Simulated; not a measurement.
# LaTm3Pb2Pd4, PBEsol: a self-consistent calculation at fixed positions

Program: an electronic-structure code (development build), plane waves with its own PAW datasets. The cell is a crystal's, with a point defect. It was generated, and needn't be a real material.

## Input

Lengths are in Å, energies in eV and positions fractional. Keys for the starting density, mixing and convergence are left out.

```yaml
crystal:
  lattice:
    - [8.090769, -0.084569, 0.082726]
    - [-0.084569, 7.594758, 0.077264]
    - [0.038559, 0.036013, 3.645593]
  atoms:
    - { symbol: La, position: [0.158995, 0.660215, 0.541672] }
    - { symbol: Tm, position: [0.344347, 0.162914, 0.49419] }
    - { symbol: Tm, position: [0.834892, 0.351706, 0.501097] }
    - { symbol: Tm, position: [0.70523, 0.826193, 0.516832] }
    - { symbol: Pb, position: [0.027815, 0.008289, 0.008101] }
    - { symbol: Pb, position: [0.485457, 0.502087, 0.990997] }
    - { symbol: Pd, position: [0.409508, 0.896313, 0.973201] }
    - { symbol: Pd, position: [0.144004, 0.372294, 0.970834] }
    - { symbol: Pd, position: [0.64232, 0.165016, 0.096022] }
    - { symbol: Pd, position: [0.847143, 0.611844, 0.980527] }
kpoints:
  mp_grid: { grid: [3, 3, 5], shift: [0.0, 0.5, 0.5] }
magnetization:
  spin_polarized: false
scf:
  occupations: { method: fermi_dirac, width: 0.0124 }
  lower_state_search: "off"
hamiltonian:
  pseudopotentials: { kind: paw }
  xc: pbesol
basis:
  ecutwfc: 420
```

## Result

- Free energy: -95689.4691 eV per cell, -9568.9469 eV per atom (its zero depends on the PAW datasets)
- Energy extrapolated to zero smearing: -95689.4495 eV per cell
- Valence electrons: 180
- k-points at the start of the run: 23
- Spin: not polarised

Electrons near each atom are the smooth valence density's integral over a sphere (radii in Å: La 1.40, Tm 1.40, Pb 1.40, Pd 1.40). The spheres may overlap, only waves up to 11 Å⁻¹ are summed, and the values aren't ionic charges.

| Atom | Electrons |
|---|---|
| La 1 | 8.33 |
| Tm 2 | 21.00 |
| Tm 3 | 21.08 |
| Tm 4 | 20.97 |
| Pb 5 | 12.08 |
| Pb 6 | 12.10 |
| Pd 7 | 17.30 |
| Pd 8 | 17.42 |
| Pd 9 | 17.35 |
| Pd 10 | 17.49 |

Long-wave Fourier components of the smooth valence density, as its integral over the cell times exp(-iG·r), in electrons:

| h k l | d, Å | Re | Im |
|---|---|---|---|
| 1 0 0 | 8.088 | -6.84 | 14.8 |
| 0 1 0 | 7.592 | 0.73 | -14.6 |
| 1 -1 0 | 5.597 | -10.0 | -7.86 |
| 1 1 0 | 5.476 | -36.9 | -10.6 |
| 2 0 0 | 4.044 | -20.2 | 14.7 |
| 0 2 0 | 3.796 | -8.56 | 10.8 |
| 0 0 1 | 3.644 | 11.0 | 1.51 |
| 2 -1 0 | 3.602 | 1.95 | -6.91 |
| 2 1 0 | 3.537 | 6.45 | -2.33 |
| 1 -2 0 | 3.466 | 13.0 | -19.3 |
| 1 2 0 | 3.408 | -2.48 | -5.15 |
| 1 0 1 | 3.349 | 6.76 | -8.23 |
| 0 1 1 | 3.312 | -16.7 | 0.70 |
| 1 0 -1 | 3.297 | -5.15 | -17.6 |

This state isn't known to be the ground state.
